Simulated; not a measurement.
# K2OsNi6, PBE: a self-consistent calculation at fixed positions

Program: an electronic-structure code (development build), plane waves with its own PAW datasets. The cell is a known structure type with other elements put in, at an estimated volume. It was generated, and needn't be a real material.

## Input

Lengths are in Å, energies in eV and positions fractional. Keys for the starting density, mixing and convergence are left out.

```yaml
crystal:
  lattice:
    - [0.0, 4.239588, 4.239588]
    - [4.239588, 0.0, 4.239588]
    - [4.239588, 4.239588, 0.0]
  atoms:
    - { symbol: K, position: [0.25, 0.25, 0.25] }
    - { symbol: K, position: [0.75, 0.75, 0.75] }
    - { symbol: Os, position: [0.0, 0.0, 0.0] }
    - { symbol: Ni, position: [0.756, 0.244, 0.244] }
    - { symbol: Ni, position: [0.244, 0.756, 0.244] }
    - { symbol: Ni, position: [0.244, 0.756, 0.756] }
    - { symbol: Ni, position: [0.756, 0.244, 0.756] }
    - { symbol: Ni, position: [0.244, 0.244, 0.756] }
    - { symbol: Ni, position: [0.756, 0.756, 0.244] }
kpoints:
  mp_grid: { grid: [4, 4, 4], shift: [0.0, 0.0, 0.0] }
magnetization:
  spin_polarized: false
scf:
  occupations: { method: gaussian, width: 0.2172 }
  lower_state_search: "off"
hamiltonian:
  pseudopotentials: { kind: paw }
  xc: pbe
basis:
  ecutwfc: 420
```

## Result

- Free energy: -49486.5368 eV per cell, -5498.5041 eV per atom (its zero depends on the PAW datasets)
- Energy extrapolated to zero smearing: -49486.4120 eV per cell
- Valence electrons: 142
- k-points at the start of the run: 8
- Spin: not polarised

Electrons near each atom are the smooth valence density's integral over a sphere (radii in Å: K 1.40, Os 1.40, Ni 1.38). The spheres may overlap, only waves up to 11 Å⁻¹ are summed, and the values aren't ionic charges.

| Atom | Electrons |
|---|---|
| K 1 | 7.95 |
| K 2 | 7.95 |
| Os 3 | 16.54 |
| Ni 4 | 17.81 |
| Ni 5 | 17.81 |
| Ni 6 | 17.81 |
| Ni 7 | 17.81 |
| Ni 8 | 17.81 |
| Ni 9 | 17.81 |

Long-wave Fourier components of the smooth valence density, as its integral over the cell times exp(-iG·r), in electrons:

| h k l | d, Å | Re | Im |
|---|---|---|---|
| 0 0 1 | 4.896 | 16.4 | 0.00 |
| 0 1 0 | 4.896 | 16.4 | 0.00 |
| 1 0 0 | 4.896 | 16.4 | 0.00 |
| 1 1 1 | 4.896 | 16.4 | 0.00 |
| 0 1 1 | 4.240 | 29.8 | 0.00 |
| 1 0 1 | 4.240 | 29.8 | 0.00 |
| 1 1 0 | 4.240 | 29.8 | 0.00 |
| 0 1 -1 | 2.998 | -7.92 | 0.00 |
| 1 0 -1 | 2.998 | -7.92 | 0.00 |
| 1 1 2 | 2.998 | -7.92 | 0.00 |
| 1 2 1 | 2.998 | -7.92 | 0.00 |
| 1 -1 0 | 2.998 | -7.92 | 0.00 |
| 2 1 1 | 2.998 | -7.92 | 0.00 |
| 0 1 2 | 2.557 | 6.50 | 0.00 |

This state isn't known to be the ground state.
